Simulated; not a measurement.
# La2Fe2As2O2, PBE: a self-consistent calculation at fixed positions

Program: an electronic-structure code (development build), plane waves with its own PAW datasets. The cell matches entry 4107570 of the Crystallography Open Database, at 0.982 times its volume per atom.

## Input

Lengths are in Å, energies in eV and positions fractional. Keys for the starting density, mixing and convergence are left out.

```yaml
crystal:
  lattice:
    - [4.010723, 0.0, 0.0]
    - [0.0, 4.010723, 0.0]
    - [0.0, 0.0, 8.6876]
  atoms:
    - { symbol: La, position: [0.25, 0.25, 0.14154] }
    - { symbol: La, position: [0.75, 0.75, 0.85846] }
    - { symbol: Fe, position: [0.75, 0.25, 0.5] }
    - { symbol: Fe, position: [0.25, 0.75, 0.5] }
    - { symbol: As, position: [0.25, 0.25, 0.6512] }
    - { symbol: As, position: [0.75, 0.75, 0.3488] }
    - { symbol: O, position: [0.75, 0.25, 0.0] }
    - { symbol: O, position: [0.25, 0.75, 0.0] }
kpoints:
  mp_grid: { grid: [5, 5, 2], shift: [0.5, 0.5, 0.0] }
magnetization:
  spin_polarized: false
scf:
  occupations: { method: fermi_dirac }
  lower_state_search: "off"
hamiltonian:
  pseudopotentials: { kind: paw }
  xc: pbe
basis:
  ecutwfc: 420
```

## Result

- Free energy: -32317.6751 eV per cell, -4039.7094 eV per atom (its zero depends on the PAW datasets)
- Energy extrapolated to zero smearing: -32317.6021 eV per cell
- Valence electrons: 96
- k-points at the start of the run: 12
- Spin: not polarised

Electrons near each atom are the smooth valence density's integral over a sphere (radii in Å: La 1.40, Fe 1.40, As 1.40, O 0.95). The spheres may overlap, only waves up to 11 Å⁻¹ are summed, and the values aren't ionic charges.

| Atom | Electrons |
|---|---|
| La 1 | 8.33 |
| La 2 | 8.33 |
| Fe 3 | 15.82 |
| Fe 4 | 15.82 |
| As 5 | 14.33 |
| As 6 | 14.33 |
| O 7 | 5.73 |
| O 8 | 5.73 |

Long-wave Fourier components of the smooth valence density, as its integral over the cell times exp(-iG·r), in electrons:

| h k l | d, Å | Re | Im |
|---|---|---|---|
| 0 0 1 | 8.688 | -23.4 | 0.00 |
| 0 0 2 | 4.344 | 27.1 | 0.00 |
| 0 1 1 | 3.641 | 10.0 | 0.00 |
| 0 1 -1 | 3.641 | -10.0 | 0.00 |
| 1 0 1 | 3.641 | 10.0 | 0.00 |
| 1 0 -1 | 3.641 | -10.0 | 0.00 |
| 0 1 2 | 2.947 | -26.5 | 0.00 |
| 0 1 -2 | 2.947 | 26.5 | 0.00 |
| 1 0 2 | 2.947 | -26.5 | 0.00 |
| 1 0 -2 | 2.947 | 26.5 | 0.00 |
| 0 0 3 | 2.896 | -1.38 | 0.00 |
| 1 1 0 | 2.836 | 4.20 | 0.00 |
| 1 -1 0 | 2.836 | -4.20 | 0.00 |
| 1 1 1 | 2.696 | -6.34 | 0.00 |

This state isn't known to be the ground state.
